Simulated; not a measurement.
# F6CoSn, r2SCAN +U: a self-consistent calculation at fixed positions

Program: an electronic-structure code (development build), plane waves with its own PAW datasets. The cell is strained, with displaced atoms. It was generated, and needn't be a real material.

## Input

Lengths are in Å, energies in eV and positions fractional. Keys for the starting density, mixing and convergence are left out.

```yaml
crystal:
  lattice:
    - [5.40972, -0.022102, -0.027933]
    - [-2.724001, 4.676507, 0.037173]
    - [-0.012135, -3.086417, 4.737601]
  atoms:
    - { symbol: F, position: [0.424601, 0.254613, 0.243705] }
    - { symbol: F, position: [0.062737, 0.434979, 0.270101] }
    - { symbol: F, position: [0.801388, 0.804553, 0.226467] }
    - { symbol: F, position: [0.615441, 0.785375, 0.76641] }
    - { symbol: F, position: [0.995489, 0.596988, 0.758091] }
    - { symbol: F, position: [0.190861, 0.158156, 0.772174] }
    - { symbol: Co, position: [0.492585, 0.977822, 0.487857] }
    - { symbol: Sn, position: [0.034061, 0.026532, 0.013922] }
kpoints:
  mp_grid: { grid: [4, 5, 4], shift: [0.0, 0.5, 0.5] }
magnetization:
  spin_polarized: true
scf:
  occupations: { method: fermi_dirac, width: 0.0327 }
hamiltonian:
  pseudopotentials: { kind: paw }
  xc: r2scan
  hubbard:
    projectors: all-electron-ortho-atomic
    sites: [{ species: Co, l: d, u_eff: 6.63 }]
basis:
  ecutwfc: 500
```

## Result

- Free energy: -16027.8410 eV per cell, -2003.4801 eV per atom (its zero depends on the PAW datasets)
- Energy extrapolated to zero smearing: -16027.8410 eV per cell
- Valence electrons: 73
- k-points at the start of the run: 40
- Spin: collinear
- Total spin moment of the cell: about 3.0 μB

Electrons near each atom are the smooth valence density's integral over a sphere (radii in Å: F 0.96, Co 1.39, Sn 1.40). The spheres may overlap, only waves up to 11 Å⁻¹ are summed, and the values aren't ionic charges. The spin moments are the program's own, from other spheres that don't overlap.

| Atom | Electrons | Spin moment, μB |
|---|---|---|
| F 1 | 6.77 | 0.00 |
| F 2 | 6.76 | 0.00 |
| F 3 | 6.69 | 0.00 |
| F 4 | 6.72 | 0.00 |
| F 5 | 6.73 | 0.00 |
| F 6 | 6.80 | 0.00 |
| Co 7 | 15.14 | 2.82 |
| Sn 8 | 13.19 | 0.00 |

Eigenvalues of the Hubbard occupation matrices (spin up; spin down):

- Co 7 3d: 1.00 1.00 1.00 1.00 1.00; 0.01 0.02 0.03 1.00 1.00

Long-wave Fourier components of the smooth valence density, as the integral over the cell of the density times exp(-iG·r), in electrons:

| h k l | d, Å | Re | Im |
|---|---|---|---|
| 0 0 1 | 4.753 | -1.51 | -1.93 |
| 1 -1 0 | 4.479 | 5.47 | 0.45 |
| 1 0 0 | 4.427 | 2.08 | -3.62 |
| 0 1 -1 | 4.421 | 5.04 | -4.12 |
| 0 1 0 | 3.921 | 18.6 | 1.94 |
| 1 0 -1 | 3.910 | 20.3 | -2.61 |
| 1 -1 1 | 3.897 | 24.0 | -2.91 |
| 1 -1 -1 | 2.859 | 22.8 | -1.50 |
| 1 0 1 | 2.827 | 20.5 | 1.25 |
| 0 1 -2 | 2.819 | 21.7 | -0.22 |
| 1 -2 1 | 2.706 | 6.12 | 1.13 |
| 2 -1 0 | 2.705 | 6.05 | 0.14 |
| 1 1 -1 | 2.687 | 5.38 | -0.85 |
| 0 1 1 | 2.444 | -8.97 | -0.66 |

This state isn't known to be the ground state.
